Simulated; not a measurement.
# F6LiCrCs2, PBE +U: a self-consistent calculation at fixed positions

Program: an electronic-structure code (development build), plane waves with its own PAW datasets. The cell is a known structure type with other elements put in, at an estimated volume. It was generated, and needn't be a real material.

## Input

Lengths are in Å, energies in eV and positions fractional. Keys for the starting density, mixing and convergence are left out.

```yaml
crystal:
  lattice:
    - [0.0, 4.27519526, 4.27519526]
    - [4.27519526, 0.0, 4.27519526]
    - [4.27519526, 4.27519526, 0.0]
  atoms:
    - { symbol: F, position: [0.785, 0.215, 0.215] }
    - { symbol: F, position: [0.215, 0.785, 0.215] }
    - { symbol: F, position: [0.215, 0.785, 0.785] }
    - { symbol: F, position: [0.785, 0.215, 0.785] }
    - { symbol: F, position: [0.215, 0.215, 0.785] }
    - { symbol: F, position: [0.785, 0.785, 0.215] }
    - { symbol: Li, position: [0.5, 0.5, 0.5] }
    - { symbol: Cr, position: [0.0, 0.0, 0.0], spin: 3.0 }
    - { symbol: Cs, position: [0.25, 0.25, 0.25] }
    - { symbol: Cs, position: [0.75, 0.75, 0.75] }
kpoints:
  mp_grid: { grid: [4, 4, 4], shift: [0.0, 0.0, 0.0] }
magnetization:
  spin_polarized: true
scf:
  occupations: { method: gaussian, width: 0.1463 }
  lower_state_search: "off"
hamiltonian:
  pseudopotentials: { kind: paw }
  xc: pbe
  hubbard:
    projectors: all-electron-ortho-atomic
    sites: [{ species: Cr, l: d, u_eff: 1.1 }]
basis:
  ecutwfc: 420
```

## Result

- Free energy: -19783.9248 eV per cell, -1978.3925 eV per atom (its zero depends on the PAW datasets)
- Energy extrapolated to zero smearing: -19783.9248 eV per cell
- Valence electrons: 77
- k-points at the start of the run: 8
- Spin: collinear
- Total spin moment of the cell: about 3.0 μB

Electrons near each atom are the smooth valence density's integral over a sphere (radii in Å: F 0.96, Li 1.40, Cr 1.40, Cs 1.40). The spheres may overlap, only waves up to 11 Å⁻¹ are summed, and the values aren't ionic charges. The spin moments are the program's own, from other spheres that don't overlap.

| Atom | Electrons | Spin moment, μB |
|---|---|---|
| F 1 | 6.76 | 0.02 |
| F 2 | 6.76 | 0.02 |
| F 3 | 6.76 | 0.02 |
| F 4 | 6.76 | 0.02 |
| F 5 | 6.76 | 0.02 |
| F 6 | 6.76 | 0.02 |
| Li 7 | 2.28 | 0.00 |
| Cr 8 | 15.26 | 2.27 |
| Cs 9 | 6.74 | 0.00 |
| Cs 10 | 6.74 | 0.00 |

Eigenvalues of the Hubbard occupation matrices (spin up; spin down):

- Cr 8 3d: 0.26 0.26 0.98 0.98 0.98; 0.12 0.12 0.12 0.22 0.22

Long-wave Fourier components of the smooth valence density, as the integral over the cell of the density times exp(-iG·r), in electrons:

| h k l | d, Å | Re | Im |
|---|---|---|---|
| 0 0 1 | 4.937 | 17.9 | 0.00 |
| 0 1 0 | 4.937 | 17.9 | 0.00 |
| 1 0 0 | 4.937 | 17.9 | 0.00 |
| 1 1 1 | 4.937 | 17.9 | 0.00 |
| 0 1 1 | 4.275 | 16.7 | 0.00 |
| 1 0 1 | 4.275 | 16.7 | 0.00 |
| 1 1 0 | 4.275 | 16.7 | 0.00 |
| 0 1 -1 | 3.023 | 8.15 | 0.00 |
| 1 0 -1 | 3.023 | 8.15 | 0.00 |
| 1 1 2 | 3.023 | 8.15 | 0.00 |
| 1 2 1 | 3.023 | 8.15 | 0.00 |
| 1 -1 0 | 3.023 | 8.15 | 0.00 |
| 2 1 1 | 3.023 | 8.15 | 0.00 |
| 0 1 2 | 2.578 | 4.90 | 0.00 |

This state isn't known to be the ground state.
